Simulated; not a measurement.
# P2Bi6, r2SCAN: a self-consistent calculation at fixed positions

Program: an electronic-structure code (development build), plane waves with its own PAW datasets. The cell is a known structure type with other elements put in, at an estimated volume. It was generated, and needn't be a real material.

## Input

Lengths are in Å, energies in eV and positions fractional. Keys for the starting density, mixing and convergence are left out.

```yaml
crystal:
  lattice:
    - [2.786546, 4.826437, 0.0]
    - [-2.786546, 4.826437, 0.0]
    - [0.0, 0.0, 9.905832]
  atoms:
    - { symbol: P, position: [0.3333, 0.3334, 0.25] }
    - { symbol: P, position: [0.6666, 0.6667, 0.75] }
    - { symbol: Bi, position: [0.0, 0.0, 0.25] }
    - { symbol: Bi, position: [0.0, 0.0, 0.75] }
    - { symbol: Bi, position: [0.3333, 0.3334, 0.583] }
    - { symbol: Bi, position: [0.6666, 0.6667, 0.083] }
    - { symbol: Bi, position: [0.3333, 0.3334, 0.917] }
    - { symbol: Bi, position: [0.6667, 0.6667, 0.417] }
kpoints:
  mp_grid: { grid: [4, 4, 2], shift: [0.0, 0.0, 0.5] }
magnetization:
  spin_polarized: false
scf:
  occupations: { method: fermi_dirac }
  lower_state_search: "off"
hamiltonian:
  pseudopotentials: { kind: paw }
  xc: r2scan
basis:
  ecutwfc: 500
```

## Result

- Free energy: -75979.7966 eV per cell, -9497.4746 eV per atom (its zero depends on the PAW datasets)
- Energy extrapolated to zero smearing: -75979.6733 eV per cell
- Valence electrons: 100
- k-points at the start of the run: 16
- Spin: not polarised

Electrons near each atom are the smooth valence density's integral over a sphere (radii in Å: P 1.39, Bi 1.40). The spheres may overlap, only waves up to 11 Å⁻¹ are summed, and the values aren't ionic charges.

| Atom | Electrons |
|---|---|
| P 1 | 3.97 |
| P 2 | 3.97 |
| Bi 3 | 12.63 |
| Bi 4 | 12.63 |
| Bi 5 | 12.65 |
| Bi 6 | 12.65 |
| Bi 7 | 12.65 |
| Bi 8 | 12.65 |

Long-wave Fourier components of the smooth valence density, as its integral over the cell times exp(-iG·r), in electrons:

| h k l | d, Å | Re | Im |
|---|---|---|---|
| 0 0 2 | 4.953 | -6.72 | 0.00 |
| 0 1 0 | 4.826 | -3.35 | 0.01 |
| 1 0 0 | 4.826 | -3.34 | 0.00 |
| 1 1 0 | 4.826 | -3.34 | 0.00 |
| 0 1 1 | 4.339 | 13.1 | 0.00 |
| 0 1 -1 | 4.339 | -13.1 | 0.00 |
| 1 0 1 | 4.339 | 13.1 | 0.00 |
| 1 0 -1 | 4.339 | -13.1 | 0.00 |
| 1 1 1 | 4.339 | -13.1 | 0.00 |
| 1 1 -1 | 4.339 | 13.1 | -0.01 |
| 0 1 2 | 3.457 | -24.8 | 0.00 |
| 0 1 -2 | 3.457 | -24.8 | 0.00 |
| 1 0 2 | 3.457 | -24.8 | 0.00 |
| 1 0 -2 | 3.457 | -24.8 | 0.00 |

This state isn't known to be the ground state.
